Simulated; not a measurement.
# Pr4Sn2S9, PBE: a self-consistent calculation at fixed positions

Program: an electronic-structure code (development build), plane waves with its own PAW datasets. The cell is a crystal's, with a point defect. It was generated, and needn't be a real material.

## Input

Lengths are in Å, energies in eV and positions fractional. Keys for the starting density, mixing and convergence are left out.

```yaml
crystal:
  lattice:
    - [7.885597, 0.214759, 0.003346]
    - [0.308001, 11.654223, 0.021525]
    - [0.001689, 0.007574, 3.968467]
  atoms:
    - { symbol: Pr, position: [0.440497, 0.16654, 0.497336] }
    - { symbol: Pr, position: [0.570114, 0.833595, 0.487764] }
    - { symbol: Pr, position: [0.934629, 0.335559, 0.47276] }
    - { symbol: Pr, position: [0.059842, 0.670548, 0.534314] }
    - { symbol: Sn, position: [0.004493, 0.005922, 0.992495] }
    - { symbol: Sn, position: [0.503524, 0.507525, 0.008691] }
    - { symbol: S, position: [0.820981, 0.075917, 0.481696] }
    - { symbol: S, position: [0.312141, 0.430631, 0.500396] }
    - { symbol: S, position: [0.689906, 0.574237, 0.501795] }
    - { symbol: S, position: [0.149237, 0.198638, 0.994897] }
    - { symbol: S, position: [0.856121, 0.79408, 0.016568] }
    - { symbol: S, position: [0.643313, 0.292745, 0.987355] }
    - { symbol: S, position: [0.356527, 0.701459, 0.022444] }
    - { symbol: S, position: [0.502026, 0.995111, 0.983288] }
    - { symbol: S, position: [0.991373, 0.495201, 0.976204] }
kpoints:
  mp_grid: { grid: [3, 2, 5], shift: [0.0, 0.5, 0.5] }
magnetization:
  spin_polarized: false
scf:
  occupations: { method: fermi_dirac }
  lower_state_search: "off"
hamiltonian:
  pseudopotentials: { kind: paw }
  xc: pbe
basis:
  ecutwfc: 420
```

## Result

- Free energy: -47924.4409 eV per cell, -3194.9627 eV per atom (its zero depends on the PAW datasets)
- Energy extrapolated to zero smearing: -47923.4601 eV per cell
- Valence electrons: 134
- k-points at the start of the run: 15
- Spin: not polarised

Electrons near each atom are the smooth valence density's integral over a sphere (radii in Å: Pr 1.40, Sn 1.40, S 1.32). The spheres may overlap, only waves up to 11 Å⁻¹ are summed, and the values aren't ionic charges.

| Atom | Electrons |
|---|---|
| Pr 1 | 10.33 |
| Pr 2 | 10.35 |
| Pr 3 | 10.33 |
| Pr 4 | 10.33 |
| Sn 5 | 12.19 |
| Sn 6 | 12.18 |
| S 7 | 5.31 |
| S 8 | 5.24 |
| S 9 | 5.29 |
| S 10 | 5.34 |
| S 11 | 5.34 |
| S 12 | 5.30 |
| S 13 | 5.35 |
| S 14 | 5.40 |
| S 15 | 5.37 |

Long-wave Fourier components of the smooth valence density, as its integral over the cell times exp(-iG·r), in electrons:

| h k l | d, Å | Re | Im |
|---|---|---|---|
| 0 1 0 | 11.642 | -4.94 | -2.11 |
| 1 0 0 | 7.877 | -1.75 | 6.11 |
| 1 1 0 | 6.693 | 1.30 | 1.69 |
| 1 -1 0 | 6.367 | 6.13 | 4.86 |
| 0 2 0 | 5.821 | 5.74 | -5.79 |
| 1 2 0 | 4.806 | -11.0 | 0.96 |
| 1 -2 0 | 4.566 | 8.82 | 2.63 |
| 0 0 1 | 3.968 | 1.06 | -0.37 |
| 2 0 0 | 3.939 | 36.9 | 2.05 |
| 0 3 0 | 3.881 | -1.12 | -4.20 |
| 2 1 0 | 3.793 | 10.7 | 1.86 |
| 0 1 1 | 3.760 | 2.43 | 1.61 |
| 0 1 -1 | 3.752 | 4.37 | 1.69 |
| 2 -1 0 | 3.672 | -5.46 | -0.27 |

This state isn't known to be the ground state.
